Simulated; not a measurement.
# IrMn3N, a composed functional: a self-consistent calculation at fixed positions

Program: an electronic-structure code (development build), plane waves with its own PAW datasets. The cell matches entry 1009040 of the Crystallography Open Database, at 0.977 times its volume per atom.

## Input

Lengths are in Å, energies in eV and positions fractional. Keys for the starting density, mixing and convergence are left out.

```yaml
crystal:
  lattice:
    - [3.883039, 0.0, 0.0]
    - [0.0, 3.883039, 0.0]
    - [0.0, 0.0, 3.883039]
  atoms:
    - { symbol: Ir, position: [0.0, 0.0, 0.0], spin: 1.0 }
    - { symbol: Mn, position: [0.0, 0.5, 0.5], spin: 4.5 }
    - { symbol: Mn, position: [0.5, 0.0, 0.5], spin: 4.5 }
    - { symbol: Mn, position: [0.5, 0.5, 0.0], spin: 4.5 }
    - { symbol: "N", position: [0.5, 0.5, 0.5], spin: 0.0 }
kpoints:
  mp_grid: { grid: [5, 5, 5], shift: [0, 0, 0] }
magnetization:
  spin_polarized: true
scf:
  occupations: { method: fermi_dirac }
hamiltonian:
  pseudopotentials: { kind: paw }
  xc: { preset: r2scan0, exx: 0.303 }
basis:
  ecutwfc: 500
```

## Result

- Free energy: -24037.2928 eV per cell, -4807.4586 eV per atom (its zero depends on the PAW datasets)
- Energy extrapolated to zero smearing: -24037.2914 eV per cell
- Valence electrons: 67
- k-points at the start of the run: 10
- Spin: collinear
- Total spin moment of the cell: about 4.0 μB

Electrons near each atom are the smooth valence density's integral over a sphere (radii in Å: Ir 1.40, Mn 1.40, N 1.02). The spheres may overlap, only waves up to 11 Å⁻¹ are summed, and the values aren't ionic charges. The spin moments are the program's own, from other spheres that don't overlap.

| Atom | Electrons | Spin moment, μB |
|---|---|---|
| Ir 1 | 16.21 | 0.09 |
| Mn 2 | 14.95 | -3.54 |
| Mn 3 | 14.94 | 3.52 |
| Mn 4 | 14.94 | 3.52 |
| N 5 | 5.34 | -0.07 |

Long-wave Fourier components of the smooth valence density, as its integral over the cell times exp(-iG·r), in electrons:

| h k l | d, Å | Re | Im |
|---|---|---|---|
| 0 0 1 | 3.883 | -3.39 | 0.00 |
| 0 1 0 | 3.883 | -3.39 | 0.00 |
| 1 0 0 | 3.883 | -3.38 | 0.00 |
| 0 1 1 | 2.746 | 2.54 | 0.00 |
| 0 1 -1 | 2.746 | 2.54 | 0.00 |
| 1 0 1 | 2.746 | 2.52 | 0.00 |
| 1 0 -1 | 2.746 | 2.52 | 0.00 |
| 1 1 0 | 2.746 | 2.52 | 0.00 |
| 1 -1 0 | 2.746 | 2.52 | 0.00 |
| 1 1 1 | 2.242 | 29.3 | 0.00 |
| 1 1 -1 | 2.242 | 29.3 | 0.00 |
| 1 -1 1 | 2.242 | 29.3 | 0.00 |
| 1 -1 -1 | 2.242 | 29.3 | 0.00 |
| 0 0 2 | 1.942 | 29.3 | 0.00 |

This state isn't known to be the ground state.
